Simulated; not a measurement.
# B4Tm4, PBE: a self-consistent calculation at fixed positions

Program: an electronic-structure code (development build), plane waves with its own PAW datasets. The cell is a known structure type with other elements put in, then strained and with its atoms displaced. It was generated, and needn't be a real material.

## Input

Lengths are in Å, energies in eV and positions fractional. Keys for the starting density, mixing and convergence are left out.

```yaml
crystal:
  lattice:
    - [7.180219, 0.043072, 0.152584]
    - [0.021188, 3.72545, 0.051152]
    - [0.110861, 0.07555, 5.3253]
  atoms:
    - { symbol: B, position: [0.049743, 0.260838, 0.65178] }
    - { symbol: B, position: [0.448709, 0.747804, 0.100004] }
    - { symbol: B, position: [0.528341, 0.280803, 0.864752] }
    - { symbol: B, position: [0.969976, 0.742119, 0.374572] }
    - { symbol: Tm, position: [0.187097, 0.284323, 0.111117] }
    - { symbol: Tm, position: [0.344471, 0.736353, 0.599387] }
    - { symbol: Tm, position: [0.671357, 0.240095, 0.36206] }
    - { symbol: Tm, position: [0.8349, 0.738268, 0.875374] }
kpoints:
  mp_grid: { grid: [3, 5, 4], shift: [0.0, 0.5, 0.5] }
magnetization:
  spin_polarized: false
scf:
  occupations: { method: fermi_dirac }
  lower_state_search: "off"
hamiltonian:
  pseudopotentials: { kind: paw }
  xc: pbe
basis:
  ecutwfc: 420
```

## Result

- Free energy: -52267.4345 eV per cell, -6533.4293 eV per atom (its zero depends on the PAW datasets)
- Energy extrapolated to zero smearing: -52266.7339 eV per cell
- Valence electrons: 104
- k-points at the start of the run: 30
- Spin: not polarised

Electrons near each atom are the smooth valence density's integral over a sphere (radii in Å: B 1.15, Tm 1.40). The spheres may overlap, only waves up to 11 Å⁻¹ are summed, and the values aren't ionic charges.

| Atom | Electrons |
|---|---|
| B 1 | 2.42 |
| B 2 | 2.51 |
| B 3 | 2.49 |
| B 4 | 2.40 |
| Tm 5 | 20.94 |
| Tm 6 | 20.95 |
| Tm 7 | 20.89 |
| Tm 8 | 20.89 |

Long-wave Fourier components of the smooth valence density, as its integral over the cell times exp(-iG·r), in electrons:

| h k l | d, Å | Re | Im |
|---|---|---|---|
| 1 0 0 | 7.175 | -2.95 | -0.94 |
| 0 0 1 | 5.320 | 0.79 | -1.62 |
| 1 0 1 | 4.362 | 20.1 | 2.40 |
| 1 0 -1 | 4.191 | 21.4 | -2.61 |
| 0 1 0 | 3.724 | -6.11 | 0.38 |
| 2 0 0 | 3.588 | -30.4 | 4.55 |
| 1 1 0 | 3.320 | -2.42 | 5.15 |
| 1 -1 0 | 3.291 | -0.59 | 3.42 |
| 0 1 1 | 3.091 | -41.5 | -3.66 |
| 2 0 1 | 3.034 | -37.2 | 3.62 |
| 0 1 -1 | 3.012 | 35.0 | -2.73 |
| 2 0 -1 | 2.918 | 30.0 | -6.82 |
| 1 1 1 | 2.874 | -35.3 | 0.97 |
| 1 -1 -1 | 2.805 | 35.1 | -7.54 |

This state isn't known to be the ground state.
